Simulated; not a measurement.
# K2H2, a composed functional: a self-consistent calculation at fixed positions

Program: an electronic-structure code (development build), plane waves with its own PAW datasets. The cell is strained, with displaced atoms. It was generated, and needn't be a real material.

## Input

Lengths are in Å, energies in eV and positions fractional. Keys for the starting density, mixing and convergence are left out.

```yaml
crystal:
  lattice:
    - [-2.923943, 5.599954, 2.948693]
    - [2.944728, 0.114619, 2.74024]
    - [2.981916, 2.790248, 0.077431]
  atoms:
    - { symbol: K, position: [0.010762, 0.998813, 0.986018] }
    - { symbol: K, position: [0.487297, 0.476555, 0.030463] }
    - { symbol: H, position: [0.256435, 0.764263, 0.479512] }
    - { symbol: H, position: [0.750672, 0.244636, 0.477938] }
kpoints:
  mp_grid: { grid: [2, 3, 3], shift: [0, 0, 0] }
magnetization:
  spin_polarized: false
scf:
  occupations: { method: fermi_dirac, width: 0.0262 }
hamiltonian:
  pseudopotentials: { kind: paw }
  xc:
    exchange: pbe
    correlation: pbe
    exx: { coeff: 0.28, omega: 0.284 }
basis:
  ecutwfc: 420
```

## Result

The hybrid ran on the mesh above. Its free energy and density were then corrected to a 3×6×6 mesh, by adding the change that a PBE run showed between the two meshes.

- Free energy: -3110.0873 eV per cell, -777.5218 eV per atom (its zero depends on the PAW datasets)
- Valence electrons: 20
- k-points at the start of the run: 10
- Spin: not polarised

Electrons near each atom are the smooth valence density's integral over a sphere (radii in Å: K 1.40, H 0.66). The spheres may overlap, only waves up to 11 Å⁻¹ are summed, and the values aren't ionic charges.

| Atom | Electrons |
|---|---|
| K 1 | 7.83 |
| K 2 | 7.84 |
| H 3 | 0.62 |
| H 4 | 0.60 |

Long-wave Fourier components of the smooth valence density, as its integral over the cell times exp(-iG·r), in electrons:

| h k l | d, Å | Re | Im |
|---|---|---|---|
| 1 0 0 | 6.647 | -0.04 | -1.11 |
| 0 1 1 | 3.550 | -0.15 | 0.78 |
| 1 1 1 | 3.339 | 9.18 | 0.19 |
| 2 0 0 | 3.324 | 9.02 | 0.22 |
| 1 0 1 | 3.306 | 0.07 | 0.74 |
| 0 1 0 | 3.266 | 0.17 | -0.74 |
| 0 0 1 | 3.209 | 8.81 | -0.79 |
| 1 -1 0 | 3.155 | 8.79 | -0.76 |
| 1 -1 -1 | 2.958 | 11.6 | -0.41 |
| 2 0 1 | 2.762 | 10.9 | -0.23 |
| 1 1 0 | 2.749 | 10.8 | 0.69 |
| 2 1 1 | 2.624 | 0.16 | -0.67 |
| 1 0 -1 | 2.600 | 0.12 | -1.85 |
| 2 -1 0 | 2.562 | -0.08 | -0.66 |

This state isn't known to be the ground state.
